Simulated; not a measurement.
# DyC2Ni, LDA: a self-consistent calculation at fixed positions

Program: an electronic-structure code (development build), plane waves with its own PAW datasets. The cell is strained, with displaced atoms. It was generated, and needn't be a real material.

## Input

Lengths are in Å, energies in eV and positions fractional. Keys for the starting density, mixing and convergence are left out.

```yaml
crystal:
  lattice:
    - [-3.495806, 0.004613, 0.028413]
    - [-0.021154, -2.203621, 3.010685]
    - [-0.026985, 2.224486, 3.026253]
  symmetry: { detect: false, time_reversal: true }
  atoms:
    - { symbol: Dy, position: [0.983096, 0.026665, 0.028306], spin: 5.0 }
    - { symbol: C, position: [0.521784, 0.118534, 0.436004] }
    - { symbol: C, position: [0.485727, 0.501781, 0.115351] }
    - { symbol: Ni, position: [0.502391, 0.616703, 0.617926], spin: 2.0 }
kpoints:
  mp_grid: { grid: [5, 5, 5], shift: [0.5, 0.5, 0.5] }
magnetization:
  spin_polarized: true
scf:
  occupations: { method: fermi_dirac, width: 0.0451 }
  lower_state_search: "off"
hamiltonian:
  pseudopotentials: { kind: paw }
  xc: lda
basis:
  ecutwfc: 420
```

## Result

- Free energy: -16650.1780 eV per cell, -4162.5445 eV per atom (its zero depends on the PAW datasets)
- Energy extrapolated to zero smearing: -16650.1441 eV per cell
- Valence electrons: 46
- k-points at the start of the run: 63
- Spin: collinear
- Total spin moment of the cell: about 4.8 μB

Electrons near each atom are the smooth valence density's integral over a sphere (radii in Å: Dy 1.40, C 1.06, Ni 1.38). The spheres may overlap, only waves up to 11 Å⁻¹ are summed, and the values aren't ionic charges. The spin moments are the program's own, from other spheres that don't overlap.

| Atom | Electrons | Spin moment, μB |
|---|---|---|
| Dy 1 | 18.02 | 4.73 |
| C 2 | 4.04 | -0.01 |
| C 3 | 4.04 | -0.01 |
| Ni 4 | 18.75 | 0.03 |

Long-wave Fourier components of the smooth valence density, as its integral over the cell times exp(-iG·r), in electrons:

| h k l | d, Å | Re | Im |
|---|---|---|---|
| 0 0 1 | 3.582 | 2.62 | 4.54 |
| 0 1 0 | 3.559 | 2.30 | 5.68 |
| 1 0 0 | 3.495 | -5.99 | 1.84 |
| 0 1 1 | 3.018 | 9.17 | -15.5 |
| 1 0 1 | 2.516 | 20.1 | -7.69 |
| 1 1 0 | 2.503 | 20.5 | -7.48 |
| 1 0 -1 | 2.487 | 19.8 | 8.90 |
| 1 -1 0 | 2.485 | 19.8 | 10.2 |
| 1 1 1 | 2.303 | 11.5 | 7.54 |
| 1 -1 -1 | 2.266 | 10.1 | -5.73 |
| 0 1 -1 | 2.214 | 19.0 | 0.61 |
| 1 -1 1 | 1.873 | -0.61 | 1.23 |
| 1 1 -1 | 1.868 | -1.03 | 0.72 |
| 0 1 2 | 1.837 | 13.2 | 4.93 |

This state isn't known to be the ground state. An open f shell has many self-consistent states, and a run often ends in a higher one.
